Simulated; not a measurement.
# Cs2Gd2S4, PBE +U: a self-consistent calculation at fixed positions

Program: an electronic-structure code (development build), plane waves with its own PAW datasets. The cell is strained, with displaced atoms. It was generated, and needn't be a real material.

## Input

Lengths are in Å, energies in eV and positions fractional. Keys for the starting density, mixing and convergence are left out.

```yaml
crystal:
  lattice:
    - [2.03832, 3.524687, -0.003999]
    - [-2.039288, 3.525246, 0.003455]
    - [-0.029008, -0.001223, 15.807321]
  atoms:
    - { symbol: Cs, position: [0.324407, 0.335642, 0.248201] }
    - { symbol: Cs, position: [0.654228, 0.663808, 0.749184] }
    - { symbol: Gd, position: [0.981284, 0.015867, 0.998753] }
    - { symbol: Gd, position: [0.031144, 0.000979, 0.500588] }
    - { symbol: S, position: [0.324347, 0.342337, 0.600105] }
    - { symbol: S, position: [0.64218, 0.672941, 0.096973] }
    - { symbol: S, position: [0.353387, 0.304586, 0.899761] }
    - { symbol: S, position: [0.696848, 0.687578, 0.400058] }
kpoints:
  mp_grid: { grid: [5, 5, 2], shift: [0.5, 0.5, 0.5] }
magnetization:
  spin_polarized: true
  magnetic_field: 69.47
scf:
  occupations: { method: fermi_dirac }
hamiltonian:
  pseudopotentials: { kind: paw }
  xc: pbe
  hubbard:
    projectors: all-electron-ortho-atomic
    sites: [{ species: Gd, l: f, u_eff: 7.33 }]
basis:
  ecutwfc: 420
```

## Result

- Free energy: -33628.2251 eV per cell, -4203.5281 eV per atom (its zero depends on the PAW datasets)
- Energy extrapolated to zero smearing: -33628.2251 eV per cell
- Valence electrons: 78
- k-points at the start of the run: 25
- Spin: collinear
- Total spin moment of the cell: about 14.0 μB

Electrons near each atom are the smooth valence density's integral over a sphere (radii in Å: Cs 1.40, Gd 1.40, S 1.32). The spheres may overlap, only waves up to 11 Å⁻¹ are summed, and the values aren't ionic charges. The spin moments are the program's own, from other spheres that don't overlap.

| Atom | Electrons | Spin moment, μB |
|---|---|---|
| Cs 1 | 6.73 | 0.00 |
| Cs 2 | 6.73 | 0.00 |
| Gd 3 | 15.60 | 6.98 |
| Gd 4 | 15.59 | 6.99 |
| S 5 | 5.38 | -0.04 |
| S 6 | 5.38 | -0.04 |
| S 7 | 5.38 | -0.04 |
| S 8 | 5.37 | -0.05 |

Long-wave Fourier components of the smooth valence density, as its integral over the cell times exp(-iG·r), in electrons:

| h k l | d, Å | Re | Im |
|---|---|---|---|
| 0 0 1 | 15.807 | 0.12 | 0.31 |
| 0 0 2 | 7.904 | 24.4 | -0.03 |
| 0 0 3 | 5.269 | 0.14 | 0.40 |
| 0 0 4 | 3.952 | 21.8 | 0.27 |
| 0 1 0 | 3.530 | 13.2 | -1.14 |
| 1 0 0 | 3.529 | 12.0 | -1.06 |
| 1 1 0 | 3.525 | 11.7 | -1.98 |
| 0 1 1 | 3.447 | 0.67 | -1.47 |
| 1 0 -1 | 3.447 | -1.18 | 3.94 |
| 0 1 -1 | 3.443 | -0.13 | -1.52 |
| 1 0 1 | 3.442 | -1.10 | 2.85 |
| 1 1 -1 | 3.441 | 0.67 | 1.01 |
| 1 1 1 | 3.440 | 1.42 | 2.52 |
| 0 1 2 | 3.227 | 24.0 | -0.02 |

This state isn't known to be the ground state.
